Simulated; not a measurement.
# Si4O2N4, a composed functional: a self-consistent calculation at fixed positions

Program: an electronic-structure code (development build), plane waves with its own PAW datasets. The cell is a slab in vacuum. It was generated, and needn't be a real material.

## Input

Lengths are in Å, energies in eV and positions fractional. Keys for the starting density, mixing and convergence are left out.

```yaml
crystal:
  lattice:
    - [4.794137, 0.0, 0.0]
    - [0.110901, -5.321236, 0.0]
    - [0.0, 0.0, 14.299374]
  atoms:
    - { symbol: Si, position: [0.725463, 0.122316, 0.057955] }
    - { symbol: Si, position: [0.220102, 0.194857, 0.170064] }
    - { symbol: Si, position: [0.73968, 0.048582, 0.269804] }
    - { symbol: Si, position: [0.245949, 0.724643, 0.285067] }
    - { symbol: O, position: [0.767078, 0.820181, 0.018779] }
    - { symbol: O, position: [0.268732, 0.490956, 0.209866] }
    - { symbol: "N", position: [0.367132, 0.15831, 0.061088] }
    - { symbol: "N", position: [0.862233, 0.13222, 0.161922] }
    - { symbol: "N", position: [0.377363, 0.996438, 0.247883] }
    - { symbol: "N", position: [0.864364, 0.767469, 0.305193] }
kpoints:
  mp_grid: { grid: [4, 4, 1], shift: [0.0, 0.0, 0.0] }
magnetization:
  spin_polarized: false
scf:
  occupations: { method: fermi_dirac, width: 0.1321 }
  lower_state_search: "off"
hamiltonian:
  pseudopotentials: { kind: paw }
  xc: { exchange: rpw86, correlation: none }
basis:
  ecutwfc: 420
```

## Result

- Free energy: -5191.3305 eV per cell, -519.1330 eV per atom (its zero depends on the PAW datasets)
- Energy extrapolated to zero smearing: -5191.1884 eV per cell
- Valence electrons: 48
- k-points at the start of the run: 10
- Spin: not polarised

Electrons near each atom are the smooth valence density's integral over a sphere (radii in Å: Si 1.40, O 0.95, N 1.02). The spheres may overlap, only waves up to 11 Å⁻¹ are summed, and the values aren't ionic charges.

| Atom | Electrons |
|---|---|
| Si 1 | 5.16 |
| Si 2 | 5.80 |
| Si 3 | 4.91 |
| Si 4 | 4.94 |
| O 5 | 5.49 |
| O 6 | 5.88 |
| N 7 | 4.98 |
| N 8 | 5.40 |
| N 9 | 5.36 |
| N 10 | 4.91 |

Long-wave Fourier components of the smooth valence density, as its integral over the cell times exp(-iG·r), in electrons:

| h k l | d, Å | Re | Im |
|---|---|---|---|
| 0 0 1 | 14.299 | 17.1 | -33.8 |
| 0 0 2 | 7.150 | -11.4 | -11.2 |
| 0 1 0 | 5.321 | 11.9 | 0.20 |
| 0 1 1 | 4.987 | 5.87 | -11.0 |
| 0 1 -1 | 4.987 | 6.90 | 1.87 |
| 1 0 0 | 4.793 | -0.44 | 0.36 |
| 0 0 3 | 4.766 | 3.30 | 6.22 |
| 1 0 1 | 4.545 | -5.80 | 1.95 |
| 1 0 -1 | 4.545 | 1.69 | 2.94 |
| 0 1 2 | 4.269 | -8.34 | -3.66 |
| 0 1 -2 | 4.269 | 11.8 | 2.47 |
| 1 0 2 | 3.981 | -4.28 | 9.65 |
| 1 0 -2 | 3.981 | 1.07 | 6.60 |
| 1 1 0 | 3.599 | -8.18 | 10.5 |

This state isn't known to be the ground state.
